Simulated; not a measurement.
# Sb4Yb2Mg4, revPBE: a self-consistent calculation at fixed positions

Program: an electronic-structure code (development build), plane waves with its own PAW datasets. The cell is strained, with displaced atoms. It was generated, and needn't be a real material.

## Input

Lengths are in Å, energies in eV and positions fractional. Keys for the starting density, mixing and convergence are left out.

```yaml
crystal:
  lattice:
    - [6.930094, 3.97073, -0.03822]
    - [-2.374731, 4.082793, 0.052888]
    - [4.578547, 0.000346, 7.487153]
  atoms:
    - { symbol: Sb, position: [0.216819, 0.132413, 0.238231] }
    - { symbol: Sb, position: [0.711772, 0.591011, 0.241031] }
    - { symbol: Sb, position: [0.293418, 0.390335, 0.7472] }
    - { symbol: Sb, position: [0.800262, 0.836822, 0.753623] }
    - { symbol: Yb, position: [0.997794, 0.991226, 0.99037] }
    - { symbol: Yb, position: [0.490267, 0.527874, 0.012235] }
    - { symbol: Mg, position: [0.023672, 0.350681, 0.631493] }
    - { symbol: Mg, position: [0.516715, 0.818553, 0.632374] }
    - { symbol: Mg, position: [0.487544, 0.178524, 0.359796] }
    - { symbol: Mg, position: [0.974141, 0.668953, 0.371214] }
kpoints:
  mp_grid: { grid: [3, 4, 3], shift: [0.5, 0.0, 0.0] }
magnetization:
  spin_polarized: false
scf:
  occupations: { method: fermi_dirac }
  lower_state_search: "off"
hamiltonian:
  pseudopotentials: { kind: paw }
  xc: revpbe
basis:
  ecutwfc: 420
```

## Result

- Free energy: -61279.7357 eV per cell, -6127.9736 eV per atom (its zero depends on the PAW datasets)
- Energy extrapolated to zero smearing: -61279.6605 eV per cell
- Valence electrons: 148
- k-points at the start of the run: 19
- Spin: not polarised

Electrons near each atom are the smooth valence density's integral over a sphere (radii in Å: Sb 1.40, Yb 1.40, Mg 1.40). The spheres may overlap, only waves up to 11 Å⁻¹ are summed, and the values aren't ionic charges.

| Atom | Electrons |
|---|---|
| Sb 1 | 13.27 |
| Sb 2 | 13.29 |
| Sb 3 | 13.29 |
| Sb 4 | 13.31 |
| Yb 5 | 21.98 |
| Yb 6 | 21.99 |
| Mg 7 | 8.97 |
| Mg 8 | 8.88 |
| Mg 9 | 8.92 |
| Mg 10 | 8.89 |

Long-wave Fourier components of the smooth valence density, as its integral over the cell times exp(-iG·r), in electrons:

| h k l | d, Å | Re | Im |
|---|---|---|---|
| 0 0 1 | 7.531 | 21.4 | -0.49 |
| 1 0 0 | 7.084 | 0.04 | -0.94 |
| 1 0 1 | 7.029 | 0.59 | 3.39 |
| 0 1 0 | 4.535 | -6.58 | 5.41 |
| 0 1 -1 | 4.477 | 7.95 | 3.02 |
| 1 0 -1 | 4.269 | -0.83 | -4.82 |
| 1 0 2 | 4.233 | -1.27 | 4.95 |
| 1 -1 1 | 4.076 | 3.04 | 4.46 |
| 1 1 0 | 4.054 | -2.52 | -1.18 |
| 2 0 1 | 3.993 | -0.04 | 3.43 |
| 0 0 2 | 3.765 | -8.78 | -3.35 |
| 1 -1 0 | 3.622 | 59.3 | -0.89 |
| 1 1 1 | 3.591 | 29.9 | -4.44 |
| 1 -1 2 | 3.549 | 29.1 | 6.02 |

This state isn't known to be the ground state.
